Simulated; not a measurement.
# GdCuGa3, PBE: a self-consistent calculation at fixed positions

Program: an electronic-structure code (development build), plane waves with its own PAW datasets. The cell matches entry 4344617 of the Crystallography Open Database, at 1.025 times its volume per atom.

## Input

Lengths are in Å, energies in eV and positions fractional. Keys for the starting density, mixing and convergence are left out.

```yaml
crystal:
  lattice:
    - [-2.07673694, 2.07673694, 5.3104266]
    - [2.07673694, -2.07673694, 5.3104266]
    - [2.07673694, 2.07673694, -5.3104266]
  atoms:
    - { symbol: Gd, position: [0.11609, 0.11609, 0.0] }
    - { symbol: Cu, position: [0.5141, 0.5141, 0.0] }
    - { symbol: Ga, position: [0.86627, 0.36627, 0.5] }
    - { symbol: Ga, position: [0.36627, 0.86627, 0.5] }
    - { symbol: Ga, position: [0.7359, 0.7359, 0.0] }
kpoints:
  mp_grid: { grid: [5, 5, 6], shift: [0.0, 0.0, 0.0] }
magnetization:
  spin_polarized: true
scf:
  occupations: { method: fermi_dirac }
hamiltonian:
  pseudopotentials: { kind: paw }
  xc: pbe
basis:
  ecutwfc: 420
```

## Result

- Free energy: -27308.6778 eV per cell, -5461.7356 eV per atom (its zero depends on the PAW datasets)
- Energy extrapolated to zero smearing: -27308.6420 eV per cell
- Valence electrons: 76
- k-points at the start of the run: 48
- Spin: collinear
- Total spin moment of the cell: about 7.0 μB

Electrons near each atom are the smooth valence density's integral over a sphere (radii in Å: Gd 1.40, Cu 1.40, Ga 1.40). The spheres may overlap, only waves up to 11 Å⁻¹ are summed, and the values aren't ionic charges. The spin moments are the program's own, from other spheres that don't overlap.

| Atom | Electrons | Spin moment, μB |
|---|---|---|
| Gd 1 | 15.69 | 6.94 |
| Cu 2 | 18.75 | 0.00 |
| Ga 3 | 12.24 | -0.01 |
| Ga 4 | 12.24 | -0.01 |
| Ga 5 | 12.45 | -0.01 |

Long-wave Fourier components of the smooth valence density, as its integral over the cell times exp(-iG·r), in electrons:

| h k l | d, Å | Re | Im |
|---|---|---|---|
| 1 1 -1 | 5.310 | 5.03 | 2.95 |
| 1 0 -1 | 3.868 | -7.60 | 3.34 |
| 0 1 0 | 3.868 | -7.60 | 3.34 |
| 0 1 -1 | 3.868 | -7.60 | 3.34 |
| 1 0 0 | 3.868 | -7.60 | 3.34 |
| 1 -1 0 | 2.937 | 15.5 | 0.00 |
| 0 0 1 | 2.937 | 15.5 | 0.00 |
| 1 2 -2 | 2.694 | -16.5 | -12.3 |
| 1 2 -1 | 2.694 | -16.5 | -12.3 |
| 2 1 -2 | 2.694 | -16.5 | -12.3 |
| 2 1 -1 | 2.694 | -16.5 | -12.3 |
| 2 2 -2 | 2.655 | -4.72 | -7.57 |
| 1 1 -2 | 2.570 | 7.87 | -29.2 |
| 2 0 -1 | 2.570 | 7.87 | -29.2 |

This state isn't known to be the ground state.
